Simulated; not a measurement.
# As2Si2Yb, PBE: a self-consistent calculation at fixed positions

Program: an electronic-structure code (development build), plane waves with its own PAW datasets. The cell is a known structure type with other elements put in, at an estimated volume. It was generated, and needn't be a real material.

## Input

Lengths are in Å, energies in eV and positions fractional. Keys for the starting density, mixing and convergence are left out.

```yaml
crystal:
  lattice:
    - [0.0, 4.31395, 0.0]
    - [4.31395, 0.0, 0.0]
    - [2.156975, 2.156975, -5.185143]
  atoms:
    - { symbol: As, position: [0.75, 0.25, 0.5] }
    - { symbol: As, position: [0.25, 0.75, 0.5] }
    - { symbol: Si, position: [0.375, 0.375, 0.25] }
    - { symbol: Si, position: [0.625, 0.625, 0.75] }
    - { symbol: Yb, position: [0.0, 0.0, 0.0] }
kpoints:
  mp_grid: { grid: [5, 5, 4], shift: [0.5, 0.5, 0.5] }
magnetization:
  spin_polarized: false
scf:
  occupations: { method: fermi_dirac }
  lower_state_search: "off"
hamiltonian:
  pseudopotentials: { kind: paw }
  xc: pbe
basis:
  ecutwfc: 420
```

## Result

- Free energy: -24778.4797 eV per cell, -4955.6959 eV per atom (its zero depends on the PAW datasets)
- Energy extrapolated to zero smearing: -24778.4132 eV per cell
- Valence electrons: 62
- k-points at the start of the run: 30
- Spin: not polarised

Electrons near each atom are the smooth valence density's integral over a sphere (radii in Å: As 1.40, Si 1.40, Yb 1.40). The spheres may overlap, only waves up to 11 Å⁻¹ are summed, and the values aren't ionic charges.

| Atom | Electrons |
|---|---|
| As 1 | 14.22 |
| As 2 | 14.22 |
| Si 3 | 3.43 |
| Si 4 | 3.43 |
| Yb 5 | 21.99 |

Long-wave Fourier components of the smooth valence density, as its integral over the cell times exp(-iG·r), in electrons:

| h k l | d, Å | Re | Im |
|---|---|---|---|
| 0 0 1 | 5.185 | -5.08 | 0.00 |
| 0 1 0 | 3.983 | 16.1 | 0.00 |
| 0 1 1 | 3.983 | 16.1 | 0.00 |
| 1 0 0 | 3.983 | 16.1 | 0.00 |
| 1 0 1 | 3.983 | 16.1 | 0.00 |
| 1 1 1 | 3.050 | -1.53 | 0.00 |
| 1 -1 0 | 3.050 | -1.53 | 0.00 |
| 0 1 2 | 2.698 | 16.4 | 0.00 |
| 0 1 -1 | 2.698 | 16.4 | 0.00 |
| 1 0 2 | 2.698 | 16.4 | 0.00 |
| 1 0 -1 | 2.698 | 16.4 | 0.00 |
| 1 1 0 | 2.629 | 33.4 | 0.00 |
| 1 1 2 | 2.629 | 33.4 | 0.00 |
| 1 -1 1 | 2.629 | 33.4 | 0.00 |

This state isn't known to be the ground state.
